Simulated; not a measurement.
# Te16Cu8Cl8, PBE: a self-consistent calculation at fixed positions

Program: an electronic-structure code (development build), plane waves with its own PAW datasets. The cell is a slab in vacuum. It was generated, and needn't be a real material.

## Input

Lengths are in Å, energies in eV and positions fractional. Keys for the starting density, mixing and convergence are left out.

```yaml
crystal:
  lattice:
    - [11.537883, 0.0, 0.0]
    - [-0.000591, -5.119213, 0.0]
    - [0.0, 0.0, 33.06939194]
  atoms:
    - { symbol: Te, position: [0.339142, 0.256352, 0.27529223] }
    - { symbol: Te, position: [0.166738, 0.256118, 0.52836672] }
    - { symbol: Te, position: [0.016734, 0.786796, 0.43349915] }
    - { symbol: Te, position: [0.848558, 0.778723, 0.68494091] }
    - { symbol: Te, position: [0.591785, 0.732047, 0.30731518] }
    - { symbol: Te, position: [0.431527, 0.730178, 0.55937674] }
    - { symbol: Te, position: [0.756828, 0.22495, 0.40026475] }
    - { symbol: Te, position: [0.577839, 0.210849, 0.65360653] }
    - { symbol: Cu, position: [0.20148, 0.635888, 0.31047042] }
    - { symbol: Cu, position: [0.034301, 0.610069, 0.56280475] }
    - { symbol: Cu, position: [0.137924, 0.156273, 0.39345795] }
    - { symbol: Cu, position: [0.973587, 0.148698, 0.64708346] }
    - { symbol: Cu, position: [0.744415, 0.359167, 0.27107169] }
    - { symbol: Cu, position: [0.564776, 0.394702, 0.52246109] }
    - { symbol: Cu, position: [0.610817, 0.849975, 0.43829884] }
    - { symbol: Cu, position: [0.442992, 0.881716, 0.68622818] }
    - { symbol: Te, position: [0.232992, 0.489098, 0.45415869] }
    - { symbol: Te, position: [0.058195, 0.496675, 0.70106572] }
    - { symbol: Te, position: [0.121389, 0.991441, 0.25703527] }
    - { symbol: Te, position: [0.951107, 0.001109, 0.50695608] }
    - { symbol: Te, position: [0.538548, 0.505341, 0.38399769] }
    - { symbol: Te, position: [0.379011, 0.5032, 0.63182386] }
    - { symbol: Te, position: [0.803786, 0.997165, 0.32001588] }
    - { symbol: Te, position: [0.641017, 0.998722, 0.57643241] }
    - { symbol: Cl, position: [0.067351, 0.383593, 0.34263015] }
    - { symbol: Cl, position: [0.879077, 0.372376, 0.59852146] }
    - { symbol: Cl, position: [0.308976, 0.919369, 0.36324983] }
    - { symbol: Cl, position: [0.128501, 0.890816, 0.61683] }
    - { symbol: Cl, position: [0.715475, 0.623414, 0.48835131] }
    - { symbol: Cl, position: [0.539007, 0.636871, 0.74296473] }
    - { symbol: Cl, position: [0.464607, 0.107051, 0.4726595] }
    - { symbol: Cl, position: [0.291385, 0.128106, 0.7220207] }
kpoints:
  mp_grid: { grid: [2, 4, 1], shift: [0.5, 0.0, 0.0] }
magnetization:
  spin_polarized: false
scf:
  occupations: { method: fermi_dirac }
  lower_state_search: "off"
hamiltonian:
  pseudopotentials: { kind: paw }
  xc: pbe
efield:
  axis: 3
  dipole_correction: true
  amplitude: 0.264
basis:
  ecutwfc: 420
```

## Result

- Free energy: -173318.1431 eV per cell, -5416.1920 eV per atom (its zero depends on the PAW datasets)
- Energy extrapolated to zero smearing: -173317.7983 eV per cell
- Valence electrons: 464
- k-points at the start of the run: 4
- Spin: not polarised

Electrons near each atom are the smooth valence density's integral over a sphere (radii in Å: Te 1.40, Cu 1.40, Cl 1.28). The spheres may overlap, only waves up to 11 Å⁻¹ are summed, and the values aren't ionic charges.

| Atom | Electrons |
|---|---|
| Te 1 | 13.92 |
| Te 2 | 13.98 |
| Te 3 | 13.98 |
| Te 4 | 13.91 |
| Te 5 | 13.97 |
| Te 6 | 14.05 |
| Te 7 | 13.93 |
| Te 8 | 13.99 |
| Cu 9 | 18.27 |
| Cu 10 | 18.20 |
| Cu 11 | 18.37 |
| Cu 12 | 18.37 |
| Cu 13 | 18.11 |
| Cu 14 | 18.30 |
| Cu 15 | 18.31 |
| Cu 16 | 18.24 |
| Te 17 | 13.93 |
| Te 18 | 13.85 |
| Te 19 | 13.95 |
| Te 20 | 13.96 |
| Te 21 | 13.94 |
| Te 22 | 13.99 |
| Te 23 | 13.99 |
| Te 24 | 13.96 |
| Cl 25 | 6.26 |
| Cl 26 | 6.21 |
| Cl 27 | 6.15 |
| Cl 28 | 6.17 |
| Cl 29 | 6.20 |
| Cl 30 | 6.04 |
| Cl 31 | 6.18 |
| Cl 32 | 6.08 |

Long-wave Fourier components of the smooth valence density, as the integral over the cell of the density times exp(-iG·r), in electrons:

| h k l | d, Å | Re | Im |
|---|---|---|---|
| 0 0 1 | 33.069 | -293 | -23.7 |
| 0 0 2 | 16.535 | -3.39 | -2.30 |
| 1 0 0 | 11.538 | -3.35 | -8.94 |
| 0 0 3 | 11.023 | 97.4 | 29.6 |
| 1 0 1 | 10.894 | 0.50 | -5.01 |
| 1 0 -1 | 10.894 | 3.32 | 6.31 |
| 1 0 2 | 9.462 | -0.61 | 7.33 |
| 1 0 -2 | 9.462 | 1.14 | 9.20 |
| 0 0 4 | 8.267 | 4.37 | -2.15 |
| 1 0 3 | 7.970 | 2.93 | 2.92 |
| 1 0 -3 | 7.970 | -1.68 | -5.38 |
| 1 0 4 | 6.720 | -7.26 | -3.29 |
| 1 0 -4 | 6.720 | -1.49 | -11.8 |
| 0 0 5 | 6.614 | -63.4 | -33.0 |

This state isn't known to be the ground state.
